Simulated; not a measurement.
# Ce4Pd4Pb2, PBE: a self-consistent calculation at fixed positions

Program: an electronic-structure code (development build), plane waves with its own PAW datasets. The cell is strained, with displaced atoms. It was generated, and needn't be a real material.

## Input

Lengths are in Å, energies in eV and positions fractional. Keys for the starting density, mixing and convergence are left out.

```yaml
crystal:
  lattice:
    - [7.780962, -0.032857, 0.04258]
    - [-0.032857, 7.826099, -0.002164]
    - [0.020812, -0.001058, 3.785649]
  atoms:
    - { symbol: Ce, position: [0.168347, 0.678493, 0.495299] }
    - { symbol: Ce, position: [0.330839, 0.166768, 0.4972] }
    - { symbol: Ce, position: [0.846473, 0.326419, 0.488944] }
    - { symbol: Ce, position: [0.67833, 0.823494, 0.502283] }
    - { symbol: Pd, position: [0.364999, 0.876379, 0.004987] }
    - { symbol: Pd, position: [0.116922, 0.381976, 0.984832] }
    - { symbol: Pd, position: [0.629153, 0.129349, 0.974533] }
    - { symbol: Pd, position: [0.866191, 0.61569, 0.994047] }
    - { symbol: Pb, position: [0.9907, 0.989188, 0.994525] }
    - { symbol: Pb, position: [0.51352, 0.503107, 0.977724] }
kpoints:
  mp_grid: { grid: [3, 3, 5], shift: [0.5, 0.0, 0.5] }
magnetization:
  spin_polarized: true
scf:
  occupations: { method: fermi_dirac }
hamiltonian:
  pseudopotentials: { kind: paw }
  xc: pbe
basis:
  ecutwfc: 420
```

## Result

- Free energy: -78013.8652 eV per cell, -7801.3865 eV per atom (its zero depends on the PAW datasets)
- Energy extrapolated to zero smearing: -78013.4835 eV per cell
- Valence electrons: 148
- k-points at the start of the run: 23
- Spin: collinear
- Total spin moment of the cell: about 2.3 μB

Electrons near each atom are the smooth valence density's integral over a sphere (radii in Å: Ce 1.40, Pd 1.40, Pb 1.40). The spheres may overlap, only waves up to 11 Å⁻¹ are summed, and the values aren't ionic charges. The spin moments are the program's own, from other spheres that don't overlap.

| Atom | Electrons | Spin moment, μB |
|---|---|---|
| Ce 1 | 9.41 | 0.52 |
| Ce 2 | 9.37 | 0.58 |
| Ce 3 | 9.44 | 0.42 |
| Ce 4 | 9.40 | 0.55 |
| Pd 5 | 17.40 | -0.02 |
| Pd 6 | 17.43 | -0.02 |
| Pd 7 | 17.37 | -0.02 |
| Pd 8 | 17.47 | -0.02 |
| Pb 9 | 12.15 | 0.00 |
| Pb 10 | 12.11 | 0.00 |

Long-wave Fourier components of the smooth valence density, as its integral over the cell times exp(-iG·r), in electrons:

| h k l | d, Å | Re | Im |
|---|---|---|---|
| 0 1 0 | 7.826 | -0.94 | 0.93 |
| 1 0 0 | 7.780 | 2.44 | 2.41 |
| 1 -1 0 | 5.541 | -17.8 | -2.12 |
| 1 1 0 | 5.495 | -15.5 | -2.24 |
| 0 2 0 | 3.913 | 5.99 | 0.78 |
| 2 0 0 | 3.890 | 2.90 | 0.36 |
| 0 0 1 | 3.785 | 47.2 | 4.52 |
| 1 -2 0 | 3.508 | -19.7 | -3.06 |
| 2 -1 0 | 3.495 | 15.9 | 5.94 |
| 1 2 0 | 3.484 | 22.5 | 4.47 |
| 2 1 0 | 3.472 | -20.7 | -0.53 |
| 1 0 1 | 3.419 | -1.28 | 0.79 |
| 0 1 -1 | 3.408 | -3.23 | 0.96 |
| 0 1 1 | 3.407 | 0.54 | -0.64 |

This state isn't known to be the ground state. An open f shell has many self-consistent states, and a run often ends in a higher one.
